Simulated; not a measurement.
# LiKPS7, PBE: a self-consistent calculation at fixed positions

Program: an electronic-structure code (development build), plane waves with its own PAW datasets. The cell is a crystal's, with a point defect. It was generated, and needn't be a real material.

## Input

Lengths are in Å, energies in eV and positions fractional. Keys for the starting density, mixing and convergence are left out.

```yaml
crystal:
  lattice:
    - [4.142213, 4.709773, -0.017884]
    - [4.154922, -4.721063, 0.02396]
    - [0.848625, 0.0261, -6.123504]
  atoms:
    - { symbol: Li, position: [0.509225, 0.496579, 0.004053] }
    - { symbol: K, position: [0.084632, 0.904887, 0.495815] }
    - { symbol: P, position: [0.04415, 0.344751, 0.93019] }
    - { symbol: S, position: [0.817386, 0.46629, 0.775886] }
    - { symbol: S, position: [0.536476, 0.18927, 0.240705] }
    - { symbol: S, position: [0.52595, 0.854024, 0.826563] }
    - { symbol: S, position: [0.149533, 0.48085, 0.15953] }
    - { symbol: S, position: [0.304009, 0.371262, 0.712856] }
    - { symbol: S, position: [0.632954, 0.689706, 0.292839] }
    - { symbol: S, position: [0.990847, 0.02055, 0.002407] }
kpoints:
  mp_grid: { grid: [3, 3, 3], shift: [0.5, 0.5, 0.0] }
magnetization:
  spin_polarized: false
scf:
  occupations: { method: fermi_dirac, width: 0.0292 }
  lower_state_search: "off"
hamiltonian:
  pseudopotentials: { kind: paw }
  xc: pbe
basis:
  ecutwfc: 420
```

## Result

- Free energy: -8810.0840 eV per cell, -881.0084 eV per atom (its zero depends on the PAW datasets)
- Energy extrapolated to zero smearing: -8810.0665 eV per cell
- Valence electrons: 59
- k-points at the start of the run: 14
- Spin: not polarised

Electrons near each atom are the smooth valence density's integral over a sphere (radii in Å: Li 1.40, K 1.40, P 1.39, S 1.32). The spheres may overlap, only waves up to 11 Å⁻¹ are summed, and the values aren't ionic charges.

| Atom | Electrons |
|---|---|
| Li 1 | 3.37 |
| K 2 | 7.81 |
| P 3 | 6.22 |
| S 4 | 5.42 |
| S 5 | 4.85 |
| S 6 | 4.82 |
| S 7 | 5.59 |
| S 8 | 5.35 |
| S 9 | 4.84 |
| S 10 | 5.27 |

Long-wave Fourier components of the smooth valence density, as its integral over the cell times exp(-iG·r), in electrons:

| h k l | d, Å | Re | Im |
|---|---|---|---|
| 0 1 0 | 6.208 | -3.73 | -0.95 |
| 1 0 0 | 6.184 | 2.85 | -2.96 |
| 0 0 1 | 6.124 | 7.00 | 1.49 |
| 1 -1 0 | 4.715 | 7.13 | 1.24 |
| 1 0 1 | 4.609 | 0.09 | 4.66 |
| 0 1 1 | 4.589 | -4.40 | -8.11 |
| 0 1 -1 | 4.162 | -6.97 | -3.80 |
| 1 0 -1 | 4.133 | -1.61 | -0.15 |
| 1 1 0 | 4.110 | -0.08 | -1.48 |
| 1 -1 1 | 3.752 | -2.93 | 9.11 |
| 1 -1 -1 | 3.720 | 0.15 | 10.3 |
| 1 1 1 | 3.651 | 1.70 | -3.54 |
| 1 1 -1 | 3.215 | -7.80 | -0.48 |
| 0 2 0 | 3.104 | 6.15 | 9.21 |

This state isn't known to be the ground state.
